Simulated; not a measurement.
# Ti2Te2, a composed functional: a self-consistent calculation at fixed positions

Program: an electronic-structure code (development build), plane waves with its own PAW datasets. The cell is a known structure type with other elements put in, at an estimated volume. It was generated, and needn't be a real material.

## Input

Lengths are in Å, energies in eV and positions fractional. Keys for the starting density, mixing and convergence are left out.

```yaml
crystal:
  lattice:
    - [3.89374821, 0.0, 0.0]
    - [-1.9468736, 3.37208657, 0.0]
    - [0.0, 0.0, 6.5473679]
  atoms:
    - { symbol: Ti, position: [0.3333, 0.6667, 0.25] }
    - { symbol: Ti, position: [0.6666, 0.3333, 0.75] }
    - { symbol: Te, position: [0.0, 0.0, 0.0] }
    - { symbol: Te, position: [0.0, 0.0, 0.5] }
kpoints:
  mp_grid: { grid: [5, 5, 3], shift: [0.0, 0.0, 0.5] }
magnetization:
  spin_polarized: false
scf:
  occupations: { method: fermi_dirac, width: 0.0691 }
  lower_state_search: "off"
hamiltonian:
  pseudopotentials: { kind: paw }
  xc:
    exchange: { pbe: { weight: 1.0, kappa: 0.857, mu: 0.1392 } }
    correlation: { pbe: { weight: 1.0, beta: 0.0872 } }
basis:
  ecutwfc: 420
```

## Result

- Free energy: -18745.3811 eV per cell, -4686.3453 eV per atom (its zero depends on the PAW datasets)
- Energy extrapolated to zero smearing: -18745.3411 eV per cell
- Valence electrons: 56
- k-points at the start of the run: 18
- Spin: not polarised

Electrons near each atom are the smooth valence density's integral over a sphere (radii in Å: Ti 1.40, Te 1.40). The spheres may overlap, only waves up to 11 Å⁻¹ are summed, and the values aren't ionic charges.

| Atom | Electrons |
|---|---|
| Ti 1 | 10.88 |
| Ti 2 | 10.88 |
| Te 3 | 14.34 |
| Te 4 | 14.34 |

Long-wave Fourier components of the smooth valence density, as its integral over the cell times exp(-iG·r), in electrons:

| h k l | d, Å | Re | Im |
|---|---|---|---|
| 0 1 0 | 3.372 | 12.7 | 0.00 |
| 1 -1 0 | 3.372 | 12.7 | 0.00 |
| 1 0 0 | 3.372 | 12.7 | 0.00 |
| 0 0 2 | 3.274 | 4.54 | 0.00 |
| 0 1 1 | 2.998 | 12.5 | 0.00 |
| 0 1 -1 | 2.998 | -12.5 | 0.00 |
| 1 -1 1 | 2.998 | 12.5 | 0.00 |
| 1 -1 -1 | 2.998 | -12.5 | 0.00 |
| 1 0 1 | 2.998 | -12.5 | 0.00 |
| 1 0 -1 | 2.998 | 12.5 | 0.00 |
| 0 1 2 | 2.349 | 20.4 | 0.00 |
| 0 1 -2 | 2.349 | 20.4 | 0.00 |
| 1 0 2 | 2.349 | 20.4 | 0.00 |
| 1 0 -2 | 2.349 | 20.4 | 0.00 |

This state isn't known to be the ground state.
